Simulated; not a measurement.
# CaClBi2O4Tm, PBE: a self-consistent calculation at fixed positions

Program: an electronic-structure code (development build), plane waves with its own PAW datasets. The cell is a stack of two films. It was generated, and needn't be a real material.

## Input

Lengths are in Å, energies in eV and positions fractional. Keys for the starting density, mixing and convergence are left out.

```yaml
crystal:
  lattice:
    - [3.924565, 0.039633, -0.021686]
    - [0.624453, -3.772182, 0.051964]
    - [-0.071786, -0.189634, 12.807603]
  atoms:
    - { symbol: Ca, position: [0.986622, 0.882699, 0.129782] }
    - { symbol: Cl, position: [0.917689, 0.925846, 0.687229] }
    - { symbol: Bi, position: [0.456483, 0.460823, 0.831958] }
    - { symbol: Bi, position: [0.487497, 0.430223, 0.551534] }
    - { symbol: O, position: [0.020752, 0.428635, 0.915804] }
    - { symbol: O, position: [0.452696, 0.953256, 0.927047] }
    - { symbol: O, position: [0.990852, 0.449669, 0.445823] }
    - { symbol: O, position: [0.495057, 0.960871, 0.448756] }
    - { symbol: Tm, position: [0.009299, 0.881518, 0.350698] }
kpoints:
  mp_grid: { grid: [5, 5, 2], shift: [0.0, 0.5, 0.0] }
magnetization:
  spin_polarized: false
scf:
  occupations: { method: fermi_dirac }
  lower_state_search: "off"
hamiltonian:
  pseudopotentials: { kind: paw }
  xc: pbe
basis:
  ecutwfc: 420
```

## Result

- Free energy: -42870.0891 eV per cell, -4763.3432 eV per atom (its zero depends on the PAW datasets)
- Energy extrapolated to zero smearing: -42869.8655 eV per cell
- Valence electrons: 94
- k-points at the start of the run: 26
- Spin: not polarised

Electrons near each atom are the smooth valence density's integral over a sphere (radii in Å: Ca 1.40, Cl 1.28, Bi 1.40, O 0.95, Tm 1.40). The spheres may overlap, only waves up to 11 Å⁻¹ are summed, and the values aren't ionic charges.

| Atom | Electrons |
|---|---|
| Ca 1 | 8.31 |
| Cl 2 | 6.22 |
| Bi 3 | 12.81 |
| Bi 4 | 12.61 |
| O 5 | 5.54 |
| O 6 | 5.48 |
| O 7 | 5.68 |
| O 8 | 5.64 |
| Tm 9 | 21.09 |

Long-wave Fourier components of the smooth valence density, as its integral over the cell times exp(-iG·r), in electrons:

| h k l | d, Å | Re | Im |
|---|---|---|---|
| 0 0 1 | 12.803 | -16.5 | 0.09 |
| 0 0 2 | 6.401 | 7.78 | 26.9 |
| 0 0 3 | 4.268 | -4.32 | -2.23 |
| 1 0 0 | 3.878 | 9.55 | -3.54 |
| 0 1 0 | 3.777 | 4.30 | 10.9 |
| 1 0 -1 | 3.728 | -3.90 | 23.5 |
| 1 0 1 | 3.696 | -2.00 | -28.2 |
| 0 1 1 | 3.652 | 12.3 | -23.2 |
| 0 1 -1 | 3.594 | -16.2 | 18.2 |
| 1 0 -2 | 3.340 | -16.8 | -7.83 |
| 0 1 2 | 3.296 | -12.3 | -4.81 |
| 1 0 2 | 3.294 | -4.82 | 4.77 |
| 0 1 -2 | 3.212 | -2.24 | -9.12 |
| 0 0 4 | 3.201 | -22.0 | -2.40 |

This state isn't known to be the ground state.
